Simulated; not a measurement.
# Li8Br8, r2SCAN: a self-consistent calculation at fixed positions

Program: an electronic-structure code (development build), plane waves with its own PAW datasets. The cell is a known structure type with other elements put in, then strained and with its atoms displaced. It was generated, and needn't be a real material.

## Input

Lengths are in Å, energies in eV and positions fractional. Keys for the starting density, mixing and convergence are left out.

```yaml
crystal:
  lattice:
    - [7.432691, 0.004957, -0.0001]
    - [0.004387, 6.609047, 0.001438]
    - [-0.001051, 0.001918, 8.32255]
  atoms:
    - { symbol: Li, position: [0.404635, 0.327934, 0.657032] }
    - { symbol: Li, position: [0.40732, 0.182487, 0.115099] }
    - { symbol: Li, position: [0.907171, 0.151938, 0.35565] }
    - { symbol: Li, position: [0.079527, 0.695621, 0.117634] }
    - { symbol: Li, position: [0.589135, 0.84465, 0.877958] }
    - { symbol: Li, position: [0.070601, 0.826898, 0.651828] }
    - { symbol: Li, position: [0.898917, 0.32862, 0.873751] }
    - { symbol: Li, position: [0.596209, 0.676761, 0.37347] }
    - { symbol: Br, position: [0.576947, 0.298359, 0.385316] }
    - { symbol: Br, position: [0.583821, 0.221307, 0.875036] }
    - { symbol: Br, position: [0.067514, 0.219304, 0.643027] }
    - { symbol: Br, position: [0.902192, 0.721038, 0.863048] }
    - { symbol: Br, position: [0.394166, 0.774224, 0.140004] }
    - { symbol: Br, position: [0.916456, 0.817663, 0.340741] }
    - { symbol: Br, position: [0.088563, 0.263477, 0.12954] }
    - { symbol: Br, position: [0.364825, 0.731927, 0.617621] }
kpoints:
  mp_grid: { grid: [3, 3, 2], shift: [0.5, 0.5, 0.0] }
magnetization:
  spin_polarized: false
scf:
  occupations: { method: fermi_dirac, width: 0.0411 }
  lower_state_search: "off"
hamiltonian:
  pseudopotentials: { kind: paw }
  xc: r2scan
basis:
  ecutwfc: 500
```

## Result

- Free energy: -24010.8035 eV per cell, -1500.6752 eV per atom (its zero depends on the PAW datasets)
- Energy extrapolated to zero smearing: -24010.8035 eV per cell
- Valence electrons: 80
- k-points at the start of the run: 10
- Spin: not polarised

Electrons near each atom are the smooth valence density's integral over a sphere (radii in Å: Li 1.40, Br 1.40). The spheres may overlap, only waves up to 11 Å⁻¹ are summed, and the values aren't ionic charges.

| Atom | Electrons |
|---|---|
| Li 1 | 2.68 |
| Li 2 | 2.71 |
| Li 3 | 2.92 |
| Li 4 | 2.81 |
| Li 5 | 2.62 |
| Li 6 | 2.95 |
| Li 7 | 2.78 |
| Li 8 | 2.63 |
| Br 9 | 6.15 |
| Br 10 | 6.20 |
| Br 11 | 6.16 |
| Br 12 | 6.20 |
| Br 13 | 6.16 |
| Br 14 | 6.21 |
| Br 15 | 6.17 |
| Br 16 | 6.16 |

Long-wave Fourier components of the smooth valence density, as the integral over the cell of the density times exp(-iG·r), in electrons:

| h k l | d, Å | Re | Im |
|---|---|---|---|
| 0 0 1 | 8.322 | 1.35 | 0.03 |
| 1 0 0 | 7.433 | 1.79 | -1.14 |
| 0 1 0 | 6.609 | 2.27 | -0.11 |
| 1 0 -1 | 5.544 | 0.68 | 0.05 |
| 1 0 1 | 5.543 | 0.56 | 1.11 |
| 0 1 1 | 5.177 | 1.67 | -1.46 |
| 0 1 -1 | 5.175 | -1.14 | 0.71 |
| 1 1 0 | 4.942 | 3.84 | 1.42 |
| 1 -1 0 | 4.936 | 0.86 | -0.94 |
| 1 1 1 | 4.250 | -10.7 | -1.28 |
| 1 1 -1 | 4.249 | -9.43 | 1.70 |
| 1 -1 -1 | 4.246 | -8.12 | 1.49 |
| 1 -1 1 | 4.245 | -6.00 | -3.64 |
| 0 0 2 | 4.161 | -5.31 | -0.04 |

This state isn't known to be the ground state.
